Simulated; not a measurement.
# Au2Co2Dy2, r2SCAN: a self-consistent calculation at fixed positions

Program: an electronic-structure code (development build), plane waves with its own PAW datasets. The cell is a known structure type with other elements put in, at an estimated volume. It was generated, and needn't be a real material.

## Input

Lengths are in Å, energies in eV and positions fractional. Keys for the starting density, mixing and convergence are left out.

```yaml
crystal:
  lattice:
    - [4.300884, 0.0, 0.0]
    - [-2.150442, 3.724677, 0.0]
    - [0.0, 0.0, 6.744755]
  atoms:
    - { symbol: Au, position: [0.6667, 0.3333, 0.30797] }
    - { symbol: Au, position: [0.3334, 0.6667, 0.80797] }
    - { symbol: Co, position: [0.6667, 0.3333, 0.72] }
    - { symbol: Co, position: [0.3334, 0.6667, 0.22] }
    - { symbol: Dy, position: [0.0, 0.0, 0.0] }
    - { symbol: Dy, position: [0.0, 0.0, 0.5] }
kpoints:
  mp_grid: { grid: [5, 5, 3], shift: [0.0, 0.0, 0.5] }
magnetization:
  spin_polarized: false
scf:
  occupations: { method: fermi_dirac, width: 0.0247 }
  lower_state_search: standard
hamiltonian:
  pseudopotentials: { kind: paw }
  xc: r2scan
basis:
  ecutwfc: 500
```

## Result

- Free energy: -57816.9247 eV per cell, -9636.1541 eV per atom (its zero depends on the PAW datasets)
- Energy extrapolated to zero smearing: -57816.8956 eV per cell
- Valence electrons: 112
- k-points at the start of the run: 24
- Spin: not polarised

Electrons near each atom are the smooth valence density's integral over a sphere (radii in Å: Au 1.40, Co 1.39, Dy 1.40). The spheres may overlap, only waves up to 11 Å⁻¹ are summed, and the values aren't ionic charges.

| Atom | Electrons |
|---|---|
| Au 1 | 18.16 |
| Au 2 | 18.16 |
| Co 3 | 16.71 |
| Co 4 | 16.71 |
| Dy 5 | 17.97 |
| Dy 6 | 17.97 |

Long-wave Fourier components of the smooth valence density, as its integral over the cell times exp(-iG·r), in electrons:

| h k l | d, Å | Re | Im |
|---|---|---|---|
| 0 1 0 | 3.725 | 1.20 | 0.00 |
| 1 0 0 | 3.725 | 1.19 | 0.01 |
| 1 -1 0 | 3.725 | 1.19 | 0.01 |
| 0 0 2 | 3.372 | -16.8 | 7.30 |
| 0 1 1 | 3.260 | 2.09 | 12.1 |
| 0 1 -1 | 3.260 | -2.09 | 12.1 |
| 1 0 1 | 3.260 | -2.09 | -12.0 |
| 1 0 -1 | 3.260 | 2.08 | -12.0 |
| 1 -1 1 | 3.260 | 2.09 | 12.0 |
| 1 -1 -1 | 3.260 | -2.08 | 12.0 |
| 0 1 2 | 2.500 | 39.5 | -2.26 |
| 0 1 -2 | 2.500 | 39.5 | 2.26 |
| 1 0 2 | 2.500 | 39.5 | -2.27 |
| 1 0 -2 | 2.500 | 39.5 | 2.25 |

This state isn't known to be the ground state.
